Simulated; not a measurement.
# RhMg15S16, PBE +U: a self-consistent calculation at fixed positions

Program: an electronic-structure code (development build), plane waves with its own PAW datasets. The cell is a crystal's, with a point defect. It was generated, and needn't be a real material.

## Input

Lengths are in Å, energies in eV and positions fractional. Keys for the starting density, mixing and convergence are left out.

```yaml
crystal:
  lattice:
    - [-5.26705842, 5.26705842, 5.26705842]
    - [5.26705842, -5.26705842, 5.26705842]
    - [5.26705842, 5.26705842, -5.26705842]
  atoms:
    - { symbol: Rh, position: [0.0, 0.0, 0.0], spin: 4.0 }
    - { symbol: Mg, position: [0.0, 0.25, 0.75] }
    - { symbol: Mg, position: [0.0, 0.5, 0.5] }
    - { symbol: Mg, position: [0.0, 0.75, 0.25] }
    - { symbol: Mg, position: [0.25, 0.0, 0.75] }
    - { symbol: Mg, position: [0.25, 0.25, 0.5] }
    - { symbol: Mg, position: [0.25, 0.5, 0.25] }
    - { symbol: Mg, position: [0.25, 0.75, 0.0] }
    - { symbol: Mg, position: [0.5, 0.0, 0.5] }
    - { symbol: Mg, position: [0.5, 0.25, 0.25] }
    - { symbol: Mg, position: [0.5, 0.5, 0.0] }
    - { symbol: Mg, position: [0.5, 0.75, 0.75] }
    - { symbol: Mg, position: [0.75, 0.0, 0.25] }
    - { symbol: Mg, position: [0.75, 0.25, 0.0] }
    - { symbol: Mg, position: [0.75, 0.5, 0.75] }
    - { symbol: Mg, position: [0.75, 0.75, 0.5] }
    - { symbol: S, position: [0.5, 0.5, 0.5] }
    - { symbol: S, position: [0.5, 0.75, 0.25] }
    - { symbol: S, position: [0.5, 0.0, 0.0] }
    - { symbol: S, position: [0.5, 0.25, 0.75] }
    - { symbol: S, position: [0.75, 0.5, 0.25] }
    - { symbol: S, position: [0.743745653, 0.743745653, 0.0] }
    - { symbol: S, position: [0.743745653, 0.0, 0.743745653] }
    - { symbol: S, position: [0.75, 0.25, 0.5] }
    - { symbol: S, position: [0.0, 0.5, 0.0] }
    - { symbol: S, position: [0.0, 0.743745653, 0.743745653] }
    - { symbol: S, position: [0.0, 0.0, 0.5] }
    - { symbol: S, position: [0.0, 0.256254347, 0.256254347] }
    - { symbol: S, position: [0.25, 0.5, 0.75] }
    - { symbol: S, position: [0.25, 0.75, 0.5] }
    - { symbol: S, position: [0.256254347, 0.0, 0.256254347] }
    - { symbol: S, position: [0.256254347, 0.256254347, 0.0] }
kpoints:
  mp_grid: { grid: [3, 3, 3], shift: [0.5, 0.5, 0.5] }
magnetization:
  spin_polarized: true
scf:
  occupations: { method: gaussian, width: 0.0333 }
hamiltonian:
  pseudopotentials: { kind: paw }
  xc: pbe
  hubbard:
    projectors: all-electron-ortho-atomic
    sites: [{ species: Rh, l: d, u_eff: 6.28 }]
basis:
  ecutwfc: 420
total_charge: 1
```

## Result

- Free energy: -49739.1776 eV per cell, -1554.3493 eV per atom (its zero depends on the PAW datasets)
- Energy extrapolated to zero smearing: -49739.1776 eV per cell
- Valence electrons: 262
- k-points at the start of the run: 4
- Spin: collinear

Electrons near each atom are the smooth valence density's integral over a sphere (radii in Å: Rh 1.40, Mg 1.40, S 1.32). The spheres may overlap, only waves up to 11 Å⁻¹ are summed, and the values aren't ionic charges. The spin moments are the program's own, from other spheres that don't overlap.

| Atom | Electrons | Spin moment, μB |
|---|---|---|
| Rh 1 | 15.78 | 1.18 |
| Mg 2 | 8.92 | 0.00 |
| Mg 3 | 8.96 | -0.01 |
| Mg 4 | 8.92 | 0.00 |
| Mg 5 | 8.92 | 0.00 |
| Mg 6 | 8.92 | 0.00 |
| Mg 7 | 8.92 | 0.00 |
| Mg 8 | 8.92 | 0.00 |
| Mg 9 | 8.96 | -0.01 |
| Mg 10 | 8.92 | 0.00 |
| Mg 11 | 8.96 | -0.01 |
| Mg 12 | 8.92 | 0.00 |
| Mg 13 | 8.92 | 0.00 |
| Mg 14 | 8.92 | 0.00 |
| Mg 15 | 8.92 | 0.00 |
| Mg 16 | 8.92 | 0.00 |
| S 17 | 5.42 | -0.01 |
| S 18 | 5.41 | -0.05 |
| S 19 | 5.42 | -0.01 |
| S 20 | 5.41 | -0.05 |
| S 21 | 5.41 | -0.05 |
| S 22 | 5.37 | -0.11 |
| S 23 | 5.37 | -0.11 |
| S 24 | 5.41 | -0.05 |
| S 25 | 5.42 | -0.01 |
| S 26 | 5.37 | -0.11 |
| S 27 | 5.42 | -0.01 |
| S 28 | 5.37 | -0.11 |
| S 29 | 5.41 | -0.05 |
| S 30 | 5.41 | -0.05 |
| S 31 | 5.37 | -0.11 |
| S 32 | 5.37 | -0.11 |

Eigenvalues of the Hubbard occupation matrices (spin up; spin down):

- Rh 1 4d: 0.83 0.83 1.00 1.00 1.00; 0.19 0.19 0.99 0.99 0.99

Long-wave Fourier components of the smooth valence density, as its integral over the cell times exp(-iG·r), in electrons:

| h k l | d, Å | Re | Im |
|---|---|---|---|
| 0 0 1 | 7.449 | 5.53 | 0.00 |
| 0 1 0 | 7.449 | 5.53 | 0.00 |
| 0 1 -1 | 7.449 | 5.53 | 0.00 |
| 1 0 0 | 7.449 | 5.53 | 0.00 |
| 1 0 -1 | 7.449 | 5.53 | 0.00 |
| 1 -1 0 | 7.449 | 5.53 | 0.00 |
| 1 1 -1 | 5.267 | 5.68 | 0.00 |
| 1 -1 1 | 5.267 | 5.68 | 0.00 |
| 1 -1 -1 | 5.267 | 5.68 | 0.00 |
| 0 1 1 | 4.301 | 4.67 | 0.00 |
| 0 1 -2 | 4.301 | 4.67 | 0.00 |
| 1 0 1 | 4.301 | 4.67 | 0.00 |
| 1 0 -2 | 4.301 | 4.67 | 0.00 |
| 1 -2 0 | 4.301 | 4.67 | 0.00 |

This state isn't known to be the ground state.
